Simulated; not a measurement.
# PdAuCaIr2, r2SCAN: a self-consistent calculation at fixed positions

Program: an electronic-structure code (development build), plane waves with its own PAW datasets. The cell is a crystal's, with a point defect. It was generated, and needn't be a real material.

## Input

Lengths are in Å, energies in eV and positions fractional. Keys for the starting density, mixing and convergence are left out.

```yaml
crystal:
  lattice:
    - [-0.003205, 4.106173, 0.005508]
    - [4.196562, -0.003205, 0.017086]
    - [2.076856, 2.045094, -4.847699]
  atoms:
    - { symbol: Pd, position: [0.700455, 0.211122, 0.531445] }
    - { symbol: Au, position: [0.228549, 0.752889, 0.513294] }
    - { symbol: Ca, position: [0.955398, 0.00064, 0.025695] }
    - { symbol: Ir, position: [0.380928, 0.357228, 0.246516] }
    - { symbol: Ir, position: [0.628413, 0.613276, 0.743466] }
kpoints:
  mp_grid: { grid: [5, 5, 4], shift: [0.5, 0.0, 0.5] }
magnetization:
  spin_polarized: false
scf:
  occupations: { method: fermi_dirac }
  lower_state_search: "off"
hamiltonian:
  pseudopotentials: { kind: paw }
  xc: r2scan
basis:
  ecutwfc: 500
```

## Result

- Free energy: -45865.4000 eV per cell, -9173.0800 eV per atom (its zero depends on the PAW datasets)
- Energy extrapolated to zero smearing: -45865.3355 eV per cell
- Valence electrons: 81
- k-points at the start of the run: 50
- Spin: not polarised

Electrons near each atom are the smooth valence density's integral over a sphere (radii in Å: Pd 1.40, Au 1.40, Ca 1.40, Ir 1.40). The spheres may overlap, only waves up to 11 Å⁻¹ are summed, and the values aren't ionic charges.

| Atom | Electrons |
|---|---|
| Pd 1 | 18.02 |
| Au 2 | 18.65 |
| Ca 3 | 8.53 |
| Ir 4 | 16.43 |
| Ir 5 | 16.71 |

Long-wave Fourier components of the smooth valence density, as its integral over the cell times exp(-iG·r), in electrons:

| h k l | d, Å | Re | Im |
|---|---|---|---|
| 0 0 1 | 4.859 | -22.9 | 2.99 |
| 0 1 0 | 3.864 | -6.53 | -0.92 |
| 0 1 1 | 3.841 | -12.6 | -3.50 |
| 1 0 0 | 3.786 | -13.1 | 1.52 |
| 1 0 1 | 3.779 | -9.29 | 1.15 |
| 1 -1 0 | 2.937 | 1.82 | -3.38 |
| 1 1 1 | 2.933 | 2.64 | -1.92 |
| 0 1 -1 | 2.574 | 13.4 | 0.66 |
| 0 1 2 | 2.554 | 16.5 | 0.10 |
| 1 0 -1 | 2.546 | 18.8 | 2.26 |
| 1 0 2 | 2.540 | 17.3 | 0.33 |
| 1 1 0 | 2.519 | 22.5 | 7.65 |
| 1 -1 1 | 2.518 | 23.7 | 0.01 |
| 1 -1 -1 | 2.509 | 23.5 | 6.85 |

This state isn't known to be the ground state.
